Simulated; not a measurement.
# Cu4Sc4O8, PBE +U: a self-consistent calculation at fixed positions

Program: an electronic-structure code (development build), plane waves with its own PAW datasets. The cell matches entry 4000158 of the Crystallography Open Database, at 0.971 times its volume per atom.

## Input

Lengths are in Å, energies in eV and positions fractional. Keys for the starting density, mixing and convergence are left out.

```yaml
crystal:
  lattice:
    - [3.1843261, 0.0, 0.0]
    - [-1.59221256, 2.75779551, 0.0]
    - [0.0, 0.0, 22.58988382]
  atoms:
    - { symbol: Cu, position: [0.3333, 0.6667, 0.125] }
    - { symbol: Cu, position: [0.3333, 0.6667, 0.625] }
    - { symbol: Cu, position: [0.6666, 0.3333, 0.375] }
    - { symbol: Cu, position: [0.6666, 0.3333, 0.875] }
    - { symbol: Sc, position: [0.0, 0.0, 0.0] }
    - { symbol: Sc, position: [0.0, 0.0, 0.5] }
    - { symbol: Sc, position: [0.0, 0.0, 0.25] }
    - { symbol: Sc, position: [0.0, 0.0, 0.75] }
    - { symbol: O, position: [0.3333, 0.6667, 0.044715] }
    - { symbol: O, position: [0.3333, 0.6667, 0.544715] }
    - { symbol: O, position: [0.6666, 0.3333, 0.294715] }
    - { symbol: O, position: [0.6666, 0.3333, 0.794715] }
    - { symbol: O, position: [0.3333, 0.6667, 0.205285] }
    - { symbol: O, position: [0.3333, 0.6667, 0.705285] }
    - { symbol: O, position: [0.6667, 0.3334, 0.455285] }
    - { symbol: O, position: [0.6667, 0.3334, 0.955285] }
kpoints:
  mp_grid: { grid: [6, 6, 1], shift: [0.0, 0.0, 0.0] }
magnetization:
  spin_polarized: true
scf:
  occupations: { method: methfessel_paxton, width: 0.2956 }
hamiltonian:
  pseudopotentials: { kind: paw }
  xc: pbe
  hubbard:
    projectors: all-electron-ortho-atomic
    sites: [{ species: Cu, l: d, u: 3.49, j: 0.77 }]
basis:
  ecutwfc: 420
```

## Result

- Free energy: -39599.7015 eV per cell, -2474.9813 eV per atom (its zero depends on the PAW datasets)
- Energy extrapolated to zero smearing: -39599.7015 eV per cell
- Valence electrons: 168
- k-points at the start of the run: 20
- Spin: collinear, with every site's spin moment under 0.01 μB

Electrons near each atom are the smooth valence density's integral over a sphere (radii in Å: Cu 1.40, Sc 1.40, O 0.95). The spheres may overlap, only waves up to 11 Å⁻¹ are summed, and the values aren't ionic charges.

| Atom | Electrons |
|---|---|
| Cu 1 | 19.14 |
| Cu 2 | 19.14 |
| Cu 3 | 19.14 |
| Cu 4 | 19.14 |
| Sc 5 | 10.09 |
| Sc 6 | 10.09 |
| Sc 7 | 10.09 |
| Sc 8 | 10.09 |
| O 9 | 5.80 |
| O 10 | 5.80 |
| O 11 | 5.80 |
| O 12 | 5.80 |
| O 13 | 5.80 |
| O 14 | 5.80 |
| O 15 | 5.80 |
| O 16 | 5.80 |

Long-wave Fourier components of the smooth valence density, as its integral over the cell times exp(-iG·r), in electrons:

| h k l | d, Å | Re | Im |
|---|---|---|---|
| 0 0 4 | 5.647 | -14.2 | 0.00 |
| 0 0 8 | 2.824 | 59.3 | 0.00 |
| 0 1 0 | 2.758 | -21.6 | 0.00 |
| 1 -1 0 | 2.758 | -21.6 | -0.01 |
| 1 0 0 | 2.758 | -21.6 | -0.01 |
| 0 1 2 | 2.679 | 63.0 | 0.00 |
| 0 1 -2 | 2.679 | -63.0 | 0.00 |
| 1 -1 2 | 2.679 | 63.0 | 0.02 |
| 1 -1 -2 | 2.679 | -63.0 | -0.02 |
| 1 0 2 | 2.679 | -63.0 | -0.02 |
| 1 0 -2 | 2.679 | 63.0 | 0.02 |
| 0 1 4 | 2.478 | 40.7 | 0.00 |
| 0 1 -4 | 2.478 | 40.8 | 0.00 |
| 1 -1 4 | 2.478 | 40.8 | 0.01 |

This state isn't known to be the ground state.
